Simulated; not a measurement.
# Th2Mg4, PBE: a self-consistent calculation at fixed positions

Program: an electronic-structure code (development build), plane waves with its own PAW datasets. The cell is a crystal's, with a point defect. It was generated, and needn't be a real material.

## Input

Lengths are in Å, energies in eV and positions fractional. Keys for the starting density, mixing and convergence are left out.

```yaml
crystal:
  lattice:
    - [0.055707, 4.206012, 4.212494]
    - [4.2472, 0.007914, 4.260287]
    - [4.251646, 4.258251, 0.003468]
  atoms:
    - { symbol: Th, position: [0.995599, 0.991789, 0.006256] }
    - { symbol: Mg, position: [0.246301, 0.256683, 0.248934] }
    - { symbol: Th, position: [0.623225, 0.62729, 0.6278] }
    - { symbol: Mg, position: [0.135904, 0.627313, 0.62458] }
    - { symbol: Mg, position: [0.638602, 0.615912, 0.135074] }
    - { symbol: Mg, position: [0.627303, 0.122923, 0.622456] }
kpoints:
  mp_grid: { grid: [4, 4, 4], shift: [0.0, 0.5, 0.5] }
magnetization:
  spin_polarized: false
scf:
  occupations: { method: methfessel_paxton, width: 0.1158 }
  lower_state_search: "off"
hamiltonian:
  pseudopotentials: { kind: paw }
  xc: pbe
basis:
  ecutwfc: 420
```

## Result

- Free energy: -34160.7464 eV per cell, -5693.4577 eV per atom (its zero depends on the PAW datasets)
- Energy extrapolated to zero smearing: -34160.7470 eV per cell
- Valence electrons: 64
- k-points at the start of the run: 32
- Spin: not polarised

Electrons near each atom are the smooth valence density's integral over a sphere (radii in Å: Th 1.40, Mg 1.40). The spheres may overlap, only waves up to 11 Å⁻¹ are summed, and the values aren't ionic charges.

| Atom | Electrons |
|---|---|
| Th 1 | 8.52 |
| Mg 2 | 8.82 |
| Th 3 | 8.71 |
| Mg 4 | 9.10 |
| Mg 5 | 9.09 |
| Mg 6 | 9.09 |

Long-wave Fourier components of the smooth valence density, as its integral over the cell times exp(-iG·r), in electrons:

| h k l | d, Å | Re | Im |
|---|---|---|---|
| 1 1 1 | 4.908 | -5.80 | -2.98 |
| 0 0 1 | 4.902 | -4.28 | 2.24 |
| 0 1 0 | 4.896 | -4.37 | 3.22 |
| 1 0 0 | 4.822 | -3.60 | 3.19 |
| 1 1 0 | 4.234 | -1.24 | 2.29 |
| 1 0 1 | 4.228 | 0.07 | 1.21 |
| 0 1 1 | 4.221 | -2.16 | 2.03 |
| 1 1 2 | 3.009 | 14.4 | 0.90 |
| 1 2 1 | 3.008 | 14.2 | -1.00 |
| 0 1 -1 | 3.008 | 7.48 | -0.96 |
| 2 1 1 | 2.976 | 14.2 | 0.18 |
| 1 0 -1 | 2.971 | 7.22 | 0.90 |
| 1 -1 0 | 2.966 | 7.14 | 0.03 |
| 1 2 0 | 2.565 | 8.80 | 13.9 |

This state isn't known to be the ground state.
